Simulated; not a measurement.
# SrBi3, PBE: a self-consistent calculation at fixed positions

Program: an electronic-structure code (development build), plane waves with its own PAW datasets. The cell is a known structure type with other elements put in, at an estimated volume. It was generated, and needn't be a real material.

## Input

Lengths are in Å, energies in eV and positions fractional. Keys for the starting density, mixing and convergence are left out.

```yaml
crystal:
  lattice:
    - [4.866431, 0.0, 0.0]
    - [0.0, 4.866431, 0.0]
    - [0.0, 0.0, 4.866431]
  atoms:
    - { symbol: Sr, position: [0.0, 0.0, 0.0] }
    - { symbol: Bi, position: [0.0, 0.5, 0.5] }
    - { symbol: Bi, position: [0.5, 0.0, 0.5] }
    - { symbol: Bi, position: [0.5, 0.5, 0.0] }
kpoints:
  mp_grid: { grid: [4, 4, 4], shift: [0.0, 0.0, 0.0] }
magnetization:
  spin_polarized: false
scf:
  occupations: { method: fermi_dirac }
  lower_state_search: "off"
hamiltonian:
  pseudopotentials: { kind: paw }
  xc: pbe
basis:
  ecutwfc: 420
```

## Result

- Free energy: -40735.5015 eV per cell, -10183.8754 eV per atom (its zero depends on the PAW datasets)
- Energy extrapolated to zero smearing: -40735.4836 eV per cell
- Valence electrons: 55
- k-points at the start of the run: 10
- Spin: not polarised

Electrons near each atom are the smooth valence density's integral over a sphere (radii in Å: Sr 1.40, Bi 1.40). The spheres may overlap, only waves up to 11 Å⁻¹ are summed, and the values aren't ionic charges.

| Atom | Electrons |
|---|---|
| Sr 1 | 8.12 |
| Bi 2 | 12.86 |
| Bi 3 | 12.86 |
| Bi 4 | 12.86 |

Long-wave Fourier components of the smooth valence density, as its integral over the cell times exp(-iG·r), in electrons:

| h k l | d, Å | Re | Im |
|---|---|---|---|
| 0 0 1 | 4.866 | -4.38 | 0.00 |
| 0 1 0 | 4.866 | -4.38 | 0.00 |
| 1 0 0 | 4.866 | -4.38 | 0.00 |
| 0 1 1 | 3.441 | -3.74 | 0.00 |
| 0 1 -1 | 3.441 | -3.74 | 0.00 |
| 1 0 1 | 3.441 | -3.74 | 0.00 |
| 1 0 -1 | 3.441 | -3.74 | 0.00 |
| 1 1 0 | 3.441 | -3.74 | 0.00 |
| 1 -1 0 | 3.441 | -3.74 | 0.00 |
| 1 1 1 | 2.810 | 26.1 | 0.00 |
| 1 1 -1 | 2.810 | 26.1 | 0.00 |
| 1 -1 1 | 2.810 | 26.1 | 0.00 |
| 1 -1 -1 | 2.810 | 26.1 | 0.00 |
| 0 0 2 | 2.433 | 21.5 | 0.00 |

This state isn't known to be the ground state.
